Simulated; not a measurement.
# RbSCO, a composed functional: a self-consistent calculation at fixed positions

Program: an electronic-structure code (development build), plane waves with its own PAW datasets. The system is an isolated atom, molecule or cluster in a periodic box.

## Input

Lengths are in Å, energies in eV and positions fractional. Keys for the starting density, mixing and convergence are left out.

```yaml
crystal:
  lattice:
    - [14.783873, 0.0, 0.0]
    - [0.0, 14.783873, 0.0]
    - [0.0, 0.0, 14.783873]
  atoms:
    - { symbol: Rb, position: [0.5, 0.5, 0.5] }
    - { symbol: S, position: [0.662264085, 0.5, 0.612567548] }
    - { symbol: C, position: [0.338204074, 0.5, 0.612242772] }
    - { symbol: O, position: [0.274290416, 0.5, 0.656581627] }
kpoints:
  mp_grid: { grid: [1, 1, 1], shift: [0.0, 0.0, 0.0] }
magnetization:
  spin_polarized: false
scf:
  occupations: { method: fermi_dirac }
  lower_state_search: "off"
hamiltonian:
  pseudopotentials: { kind: paw }
  xc: { exchange: { slater: 0.29, pbe: 0.71 }, correlation: lyp }
basis:
  ecutwfc: 420
```

## Result

- Free energy: -4922.0825 eV per cell, -1230.5206 eV per atom (its zero depends on the PAW datasets)
- Energy extrapolated to zero smearing: -4921.9456 eV per cell
- Valence electrons: 25
- k-points at the start of the run: 1
- Spin: not polarised

Electrons near each atom are the smooth valence density's integral over a sphere (radii in Å: Rb 1.40, S 1.32, C 1.06, O 0.95). The spheres may overlap, only waves up to 11 Å⁻¹ are summed, and the values aren't ionic charges.

| Atom | Electrons |
|---|---|
| Rb 1 | 7.45 |
| S 2 | 4.95 |
| C 3 | 4.64 |
| O 4 | 5.92 |

Long-wave Fourier components of the smooth valence density, as its integral over the cell times exp(-iG·r), in electrons:

| h k l | d, Å | Re | Im |
|---|---|---|---|
| 0 0 1 | 14.784 | -19.2 | 11.6 |
| 0 1 0 | 14.784 | -24.3 | 0.00 |
| 1 0 0 | 14.784 | -14.4 | -3.67 |
| 0 1 1 | 10.454 | 18.6 | -11.3 |
| 0 1 -1 | 10.454 | 18.6 | 11.3 |
| 1 0 1 | 10.454 | 15.8 | -2.48 |
| 1 0 -1 | 10.454 | 8.84 | 5.76 |
| 1 1 0 | 10.454 | 13.9 | 3.74 |
| 1 -1 0 | 10.454 | 13.9 | 3.74 |
| 1 1 1 | 8.536 | -15.4 | 2.28 |
| 1 1 -1 | 8.536 | -8.45 | -5.70 |
| 1 -1 1 | 8.536 | -15.4 | 2.28 |
| 1 -1 -1 | 8.536 | -8.45 | -5.70 |
| 0 0 2 | 7.392 | 6.71 | -14.3 |

This state isn't known to be the ground state.
